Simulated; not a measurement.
# SmFe5, r2SCAN: a self-consistent calculation at fixed positions

Program: an electronic-structure code (development build), plane waves with its own PAW datasets. The cell matches entry 1522578 of the Crystallography Open Database, at 0.992 times its volume per atom.

## Input

Lengths are in Å, energies in eV and positions fractional. Keys for the starting density, mixing and convergence are left out.

```yaml
crystal:
  lattice:
    - [4.945897, 0.0, 0.0]
    - [-2.472949, 4.283277, 0.0]
    - [0.0, 0.0, 4.1382]
  atoms:
    - { symbol: Sm, position: [0.0, 0.0, 0.0] }
    - { symbol: Fe, position: [0.3333, 0.6667, 0.0] }
    - { symbol: Fe, position: [0.6666, 0.3333, 0.0] }
    - { symbol: Fe, position: [0.5, 0.0, 0.5] }
    - { symbol: Fe, position: [0.5, 0.5, 0.5] }
    - { symbol: Fe, position: [0.0, 0.5, 0.5] }
kpoints:
  mp_grid: { grid: [4, 4, 4], shift: [0.0, 0.0, 0.5] }
magnetization:
  spin_polarized: false
scf:
  occupations: { method: cold, width: 0.0144 }
hamiltonian:
  pseudopotentials: { kind: paw }
  xc: r2scan
basis:
  ecutwfc: 500
```

## Result

- Free energy: -30677.1480 eV per cell, -5112.8580 eV per atom (its zero depends on the PAW datasets)
- Energy extrapolated to zero smearing: -30677.1479 eV per cell
- Valence electrons: 96
- k-points at the start of the run: 32 (the crystal's symmetry wasn't imposed)
- Spin: not polarised

Electrons near each atom are the smooth valence density's integral over a sphere (radii in Å: Sm 1.40, Fe 1.40). The spheres may overlap, only waves up to 11 Å⁻¹ are summed, and the values aren't ionic charges.

| Atom | Electrons |
|---|---|
| Sm 1 | 13.78 |
| Fe 2 | 15.87 |
| Fe 3 | 15.87 |
| Fe 4 | 15.91 |
| Fe 5 | 15.91 |
| Fe 6 | 15.91 |

Long-wave Fourier components of the smooth valence density, as its integral over the cell times exp(-iG·r), in electrons:

| h k l | d, Å | Re | Im |
|---|---|---|---|
| 0 1 0 | 4.283 | -15.4 | 0.00 |
| 1 -1 0 | 4.283 | -15.4 | 0.00 |
| 1 0 0 | 4.283 | -15.4 | 0.00 |
| 0 0 1 | 4.138 | -2.06 | 0.00 |
| 0 1 1 | 2.976 | 8.55 | 0.00 |
| 0 1 -1 | 2.976 | 8.55 | 0.00 |
| 1 -1 1 | 2.976 | 8.55 | 0.00 |
| 1 -1 -1 | 2.976 | 8.55 | 0.00 |
| 1 0 1 | 2.976 | 8.55 | 0.00 |
| 1 0 -1 | 2.976 | 8.55 | 0.00 |
| 1 -2 0 | 2.473 | 16.9 | 0.01 |
| 1 1 0 | 2.473 | 16.9 | 0.01 |
| 2 -1 0 | 2.473 | 16.9 | 0.01 |
| 0 2 0 | 2.142 | 23.4 | 0.00 |

This state isn't known to be the ground state.
